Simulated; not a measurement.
# C2Cl6, PBE: a self-consistent calculation at fixed positions

Program: an electronic-structure code (development build), plane waves with its own PAW datasets. The cell is a known structure type with other elements put in, then strained and with its atoms displaced. It was generated, and needn't be a real material.

## Input

Lengths are in Å, energies in eV and positions fractional. Keys for the starting density, mixing and convergence are left out.

```yaml
crystal:
  lattice:
    - [4.780693, 0.016714, -0.015016]
    - [0.789056, 4.938998, -0.0031]
    - [1.474747, 2.105556, 6.939867]
  atoms:
    - { symbol: C, position: [0.216561, 0.53068, 0.195012] }
    - { symbol: C, position: [0.813616, 0.511018, 0.791513] }
    - { symbol: Cl, position: [0.859686, 0.199115, 0.161158] }
    - { symbol: Cl, position: [0.122491, 0.802416, 0.838709] }
    - { symbol: Cl, position: [0.23841, 0.194905, 0.457183] }
    - { symbol: Cl, position: [0.788755, 0.735123, 0.546675] }
    - { symbol: Cl, position: [0.437023, 0.734386, 0.203777] }
    - { symbol: Cl, position: [0.515787, 0.226761, 0.785782] }
kpoints:
  mp_grid: { grid: [4, 4, 3], shift: [0.5, 0.5, 0.5] }
magnetization:
  spin_polarized: false
scf:
  occupations: { method: fermi_dirac }
  lower_state_search: "off"
hamiltonian:
  pseudopotentials: { kind: paw }
  xc: pbe
basis:
  ecutwfc: 420
```

## Result

- Free energy: -6969.9493 eV per cell, -871.2437 eV per atom (its zero depends on the PAW datasets)
- Energy extrapolated to zero smearing: -6969.8589 eV per cell
- Valence electrons: 50
- k-points at the start of the run: 24
- Spin: not polarised

Electrons near each atom are the smooth valence density's integral over a sphere (radii in Å: C 1.06, Cl 1.28). The spheres may overlap, only waves up to 11 Å⁻¹ are summed, and the values aren't ionic charges.

| Atom | Electrons |
|---|---|
| C 1 | 3.55 |
| C 2 | 3.18 |
| Cl 3 | 6.04 |
| Cl 4 | 6.01 |
| Cl 5 | 6.05 |
| Cl 6 | 6.21 |
| Cl 7 | 6.44 |
| Cl 8 | 6.04 |

Long-wave Fourier components of the smooth valence density, as its integral over the cell times exp(-iG·r), in electrons:

| h k l | d, Å | Re | Im |
|---|---|---|---|
| 0 0 1 | 6.945 | -0.01 | 0.39 |
| 0 1 0 | 4.725 | -1.03 | 0.70 |
| 1 0 0 | 4.660 | 0.69 | -1.40 |
| 0 1 1 | 4.570 | -2.22 | 0.87 |
| 1 0 1 | 4.185 | -3.58 | 0.19 |
| 1 1 1 | 3.663 | 5.20 | -2.03 |
| 1 0 -1 | 3.616 | 3.76 | -0.67 |
| 1 1 0 | 3.511 | 0.54 | 0.27 |
| 0 0 2 | 3.472 | -7.55 | -0.98 |
| 0 1 -1 | 3.468 | -0.07 | -0.19 |
| 0 1 2 | 3.289 | 4.63 | 1.56 |
| 1 -1 0 | 3.153 | -0.15 | -2.50 |
| 1 1 2 | 3.023 | -11.2 | -2.94 |
| 1 0 2 | 3.021 | 8.62 | 0.61 |

This state isn't known to be the ground state.
